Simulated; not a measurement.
# Br2O2Sc2, r2SCAN: a self-consistent calculation at fixed positions

Program: an electronic-structure code (development build), plane waves with its own PAW datasets. The cell matches entry 2206575 of the Crystallography Open Database, at 0.993 times its volume per atom.

## Input

Lengths are in Å, energies in eV and positions fractional. Keys for the starting density, mixing and convergence are left out.

```yaml
crystal:
  lattice:
    - [3.541992, 0.0, 0.0]
    - [0.0, 3.944825, 0.0]
    - [0.0, 0.0, 8.679153]
  atoms:
    - { symbol: Br, position: [0.25, 0.25, 0.16758] }
    - { symbol: Br, position: [0.75, 0.75, 0.83242] }
    - { symbol: O, position: [0.75, 0.75, 0.4679] }
    - { symbol: O, position: [0.25, 0.25, 0.5321] }
    - { symbol: Sc, position: [0.75, 0.25, 0.39341] }
    - { symbol: Sc, position: [0.25, 0.75, 0.60659] }
kpoints:
  mp_grid: { grid: [5, 5, 2], shift: [0.5, 0.0, 0.0] }
magnetization:
  spin_polarized: false
scf:
  occupations: { method: fermi_dirac, width: 0.0987 }
  lower_state_search: "off"
hamiltonian:
  pseudopotentials: { kind: paw }
  xc: r2scan
basis:
  ecutwfc: 500
```

## Result

- Free energy: -11017.2283 eV per cell, -1836.2047 eV per atom (its zero depends on the PAW datasets)
- Energy extrapolated to zero smearing: -11017.2283 eV per cell
- Valence electrons: 48
- k-points at the start of the run: 18
- Spin: not polarised

Electrons near each atom are the smooth valence density's integral over a sphere (radii in Å: Br 1.40, O 0.95, Sc 1.40). The spheres may overlap, only waves up to 11 Å⁻¹ are summed, and the values aren't ionic charges.

| Atom | Electrons |
|---|---|
| Br 1 | 6.16 |
| Br 2 | 6.16 |
| O 3 | 5.80 |
| O 4 | 5.80 |
| Sc 5 | 9.85 |
| Sc 6 | 9.85 |

Long-wave Fourier components of the smooth valence density, as the integral over the cell of the density times exp(-iG·r), in electrons:

| h k l | d, Å | Re | Im |
|---|---|---|---|
| 0 0 1 | 8.679 | -20.8 | 0.00 |
| 0 0 2 | 4.340 | 8.70 | 0.00 |
| 0 1 1 | 3.591 | -13.5 | 0.00 |
| 0 1 -1 | 3.591 | 13.5 | 0.00 |
| 1 0 1 | 3.279 | 4.29 | 0.00 |
| 1 0 -1 | 3.279 | -4.29 | 0.00 |
| 0 1 2 | 2.919 | 3.83 | 0.00 |
| 0 1 -2 | 2.919 | -3.83 | 0.00 |
| 0 0 3 | 2.893 | -7.64 | 0.00 |
| 1 0 2 | 2.744 | -18.7 | 0.00 |
| 1 0 -2 | 2.744 | 18.7 | 0.00 |
| 1 1 0 | 2.635 | -1.51 | 0.00 |
| 1 -1 0 | 2.635 | 1.51 | 0.00 |
| 1 1 1 | 2.522 | -2.39 | 0.00 |

This state isn't known to be the ground state.
